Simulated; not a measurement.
# HgP2K4, PBE: a self-consistent calculation at fixed positions

Program: an electronic-structure code (development build), plane waves with its own PAW datasets. The cell is a known structure type with other elements put in, then strained and with its atoms displaced. It was generated, and needn't be a real material.

## Input

Lengths are in Å, energies in eV and positions fractional. Keys for the starting density, mixing and convergence are left out.

```yaml
crystal:
  lattice:
    - [2.789744, 4.821062, -0.01813]
    - [-2.72963, 4.786355, -0.039421]
    - [-2.715562, 1.530652, 8.767591]
  atoms:
    - { symbol: Hg, position: [0.987632, 0.997943, 0.035389] }
    - { symbol: P, position: [0.118875, 0.806303, 0.256998] }
    - { symbol: P, position: [0.925653, 0.164036, 0.719401] }
    - { symbol: K, position: [0.330243, 0.218068, 0.172215] }
    - { symbol: K, position: [0.615538, 0.810694, 0.834592] }
    - { symbol: K, position: [0.219249, 0.555297, 0.656001] }
    - { symbol: K, position: [0.761675, 0.412232, 0.370066] }
kpoints:
  mp_grid: { grid: [4, 4, 2], shift: [0.0, 0.5, 0.5] }
magnetization:
  spin_polarized: false
scf:
  occupations: { method: cold, width: 0.0212 }
  lower_state_search: "off"
hamiltonian:
  pseudopotentials: { kind: paw }
  xc: pbe
basis:
  ecutwfc: 420
```

## Result

- Free energy: -21476.2636 eV per cell, -3068.0377 eV per atom (its zero depends on the PAW datasets)
- Energy extrapolated to zero smearing: -21476.2636 eV per cell
- Valence electrons: 66
- k-points at the start of the run: 16
- Spin: not polarised

Electrons near each atom are the smooth valence density's integral over a sphere (radii in Å: Hg 1.40, P 1.39, K 1.40). The spheres may overlap, only waves up to 11 Å⁻¹ are summed, and the values aren't ionic charges.

| Atom | Electrons |
|---|---|
| Hg 1 | 19.02 |
| P 2 | 5.34 |
| P 3 | 4.27 |
| K 4 | 7.89 |
| K 5 | 7.86 |
| K 6 | 7.86 |
| K 7 | 7.86 |

Long-wave Fourier components of the smooth valence density, as its integral over the cell times exp(-iG·r), in electrons:

| h k l | d, Å | Re | Im |
|---|---|---|---|
| 0 0 1 | 8.787 | 15.0 | -3.42 |
| 1 1 0 | 4.736 | 14.2 | 0.82 |
| 1 0 0 | 4.734 | 15.6 | -0.85 |
| 0 1 1 | 4.673 | 15.5 | -1.25 |
| 1 0 -1 | 4.519 | 12.0 | 3.37 |
| 1 1 1 | 4.495 | 4.44 | -3.11 |
| 0 1 0 | 4.495 | 10.8 | -1.07 |
| 0 0 2 | 4.394 | -2.19 | -7.04 |
| 1 1 -1 | 3.904 | 7.77 | 5.67 |
| 1 0 1 | 3.888 | 7.34 | -3.89 |
| 0 1 2 | 3.835 | 5.81 | -5.93 |
| 0 1 -1 | 3.556 | 30.4 | 4.33 |
| 1 0 -2 | 3.553 | 29.5 | 13.2 |
| 1 1 2 | 3.529 | 27.5 | -5.04 |

This state isn't known to be the ground state.
